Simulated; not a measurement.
# Ir3ScB, r2SCAN: a self-consistent calculation at fixed positions

Program: an electronic-structure code (development build), plane waves with its own PAW datasets. The cell is strained, with displaced atoms. It was generated, and needn't be a real material.

## Input

Lengths are in Å, energies in eV and positions fractional. Keys for the starting density, mixing and convergence are left out.

```yaml
crystal:
  lattice:
    - [3.873734, -0.041776, 0.030573]
    - [-0.041776, 4.081306, -0.027941]
    - [0.030573, -0.027941, 3.959389]
  atoms:
    - { symbol: Ir, position: [0.015377, 0.495847, 0.507497] }
    - { symbol: Ir, position: [0.508326, 0.973558, 0.474495] }
    - { symbol: Ir, position: [0.502195, 0.489648, 0.988887] }
    - { symbol: Sc, position: [0.00323, 0.007051, 0.016006] }
    - { symbol: B, position: [0.497916, 0.49498, 0.491992] }
kpoints:
  mp_grid: { grid: [5, 5, 5], shift: [0.0, 0.5, 0.5] }
magnetization:
  spin_polarized: false
scf:
  occupations: { method: fermi_dirac }
  lower_state_search: "off"
hamiltonian:
  pseudopotentials: { kind: paw }
  xc: r2scan
basis:
  ecutwfc: 500
```

## Result

- Free energy: -38145.6274 eV per cell, -7629.1255 eV per atom (its zero depends on the PAW datasets)
- Energy extrapolated to zero smearing: -38145.6003 eV per cell
- Valence electrons: 65
- k-points at the start of the run: 63
- Spin: not polarised

Electrons near each atom are the smooth valence density's integral over a sphere (radii in Å: Ir 1.40, Sc 1.40, B 1.15). The spheres may overlap, only waves up to 11 Å⁻¹ are summed, and the values aren't ionic charges.

| Atom | Electrons |
|---|---|
| Ir 1 | 16.71 |
| Ir 2 | 16.53 |
| Ir 3 | 16.62 |
| Sc 4 | 9.91 |
| B 5 | 4.57 |

Long-wave Fourier components of the smooth valence density, as its integral over the cell times exp(-iG·r), in electrons:

| h k l | d, Å | Re | Im |
|---|---|---|---|
| 0 1 0 | 4.080 | -6.80 | 0.53 |
| 0 0 1 | 3.959 | -6.40 | -1.42 |
| 1 0 0 | 3.873 | -6.45 | -0.56 |
| 0 1 -1 | 2.861 | -2.23 | 1.00 |
| 1 -1 0 | 2.839 | -1.91 | 2.64 |
| 0 1 1 | 2.822 | -1.65 | -5.29 |
| 1 0 1 | 2.790 | -2.13 | 1.18 |
| 1 1 0 | 2.780 | -2.08 | -0.25 |
| 1 0 -1 | 2.747 | -2.29 | -0.25 |
| 1 -1 1 | 2.330 | 25.8 | -2.17 |
| 1 -1 -1 | 2.284 | 24.6 | -3.62 |
| 1 1 1 | 2.277 | 24.7 | 1.09 |
| 1 1 -1 | 2.273 | 25.0 | -0.45 |
| 0 2 0 | 2.040 | 22.1 | 2.69 |

This state isn't known to be the ground state.
